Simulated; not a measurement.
# Os2Nb2In8, r2SCAN: a self-consistent calculation at fixed positions

Program: an electronic-structure code (development build), plane waves with its own PAW datasets. The cell is a known structure type with other elements put in, at an estimated volume. It was generated, and needn't be a real material.

## Input

Lengths are in Å, energies in eV and positions fractional. Keys for the starting density, mixing and convergence are left out.

```yaml
crystal:
  lattice:
    - [6.57211735, 0.0, 0.0]
    - [0.0, 7.38178272, 0.0]
    - [-0.00639865, 0.0, 6.10474915]
  atoms:
    - { symbol: Os, position: [0.25, 0.6687, 0.5] }
    - { symbol: Os, position: [0.75, 0.3313, 0.5] }
    - { symbol: Nb, position: [0.25, 0.1824, 0.0] }
    - { symbol: Nb, position: [0.75, 0.8176, 0.0] }
    - { symbol: In, position: [0.919, 0.116, 0.767] }
    - { symbol: In, position: [0.581, 0.116, 0.233] }
    - { symbol: In, position: [0.081, 0.884, 0.233] }
    - { symbol: In, position: [0.419, 0.884, 0.767] }
    - { symbol: In, position: [0.418, 0.384, 0.738] }
    - { symbol: In, position: [0.082, 0.384, 0.262] }
    - { symbol: In, position: [0.582, 0.616, 0.262] }
    - { symbol: In, position: [0.918, 0.616, 0.738] }
kpoints:
  mp_grid: { grid: [3, 3, 3], shift: [0.0, 0.5, 0.5] }
magnetization:
  spin_polarized: false
scf:
  occupations: { method: gaussian, width: 0.032 }
  lower_state_search: "off"
hamiltonian:
  pseudopotentials: { kind: paw }
  xc: r2scan
basis:
  ecutwfc: 500
```

## Result

- Free energy: -76804.4719 eV per cell, -6400.3727 eV per atom (its zero depends on the PAW datasets)
- Energy extrapolated to zero smearing: -76804.4656 eV per cell
- Valence electrons: 162
- k-points at the start of the run: 10
- Spin: not polarised

Electrons near each atom are the smooth valence density's integral over a sphere (radii in Å: Os 1.40, Nb 1.40, In 1.40). The spheres may overlap, only waves up to 11 Å⁻¹ are summed, and the values aren't ionic charges.

| Atom | Electrons |
|---|---|
| Os 1 | 14.98 |
| Os 2 | 14.98 |
| Nb 3 | 11.67 |
| Nb 4 | 11.67 |
| In 5 | 11.62 |
| In 6 | 11.62 |
| In 7 | 11.62 |
| In 8 | 11.62 |
| In 9 | 11.66 |
| In 10 | 11.66 |
| In 11 | 11.66 |
| In 12 | 11.66 |

Long-wave Fourier components of the smooth valence density, as its integral over the cell times exp(-iG·r), in electrons:

| h k l | d, Å | Re | Im |
|---|---|---|---|
| 0 1 0 | 7.382 | -4.71 | 0.00 |
| 0 0 1 | 6.105 | -4.57 | 0.00 |
| 1 1 0 | 4.909 | 4.15 | 0.00 |
| 1 -1 0 | 4.909 | -4.15 | 0.00 |
| 0 1 1 | 4.704 | 25.9 | 0.00 |
| 0 1 -1 | 4.704 | 25.9 | 0.00 |
| 1 1 -1 | 3.827 | -33.1 | 0.00 |
| 1 -1 -1 | 3.827 | 33.1 | 0.00 |
| 1 1 1 | 3.824 | -33.2 | 0.00 |
| 1 -1 1 | 3.824 | 33.2 | 0.00 |
| 0 2 0 | 3.691 | -14.6 | 0.00 |
| 2 0 0 | 3.286 | -1.31 | 0.00 |
| 1 2 0 | 3.218 | 3.37 | 0.00 |
| 1 -2 0 | 3.218 | -3.37 | 0.00 |

This state isn't known to be the ground state.
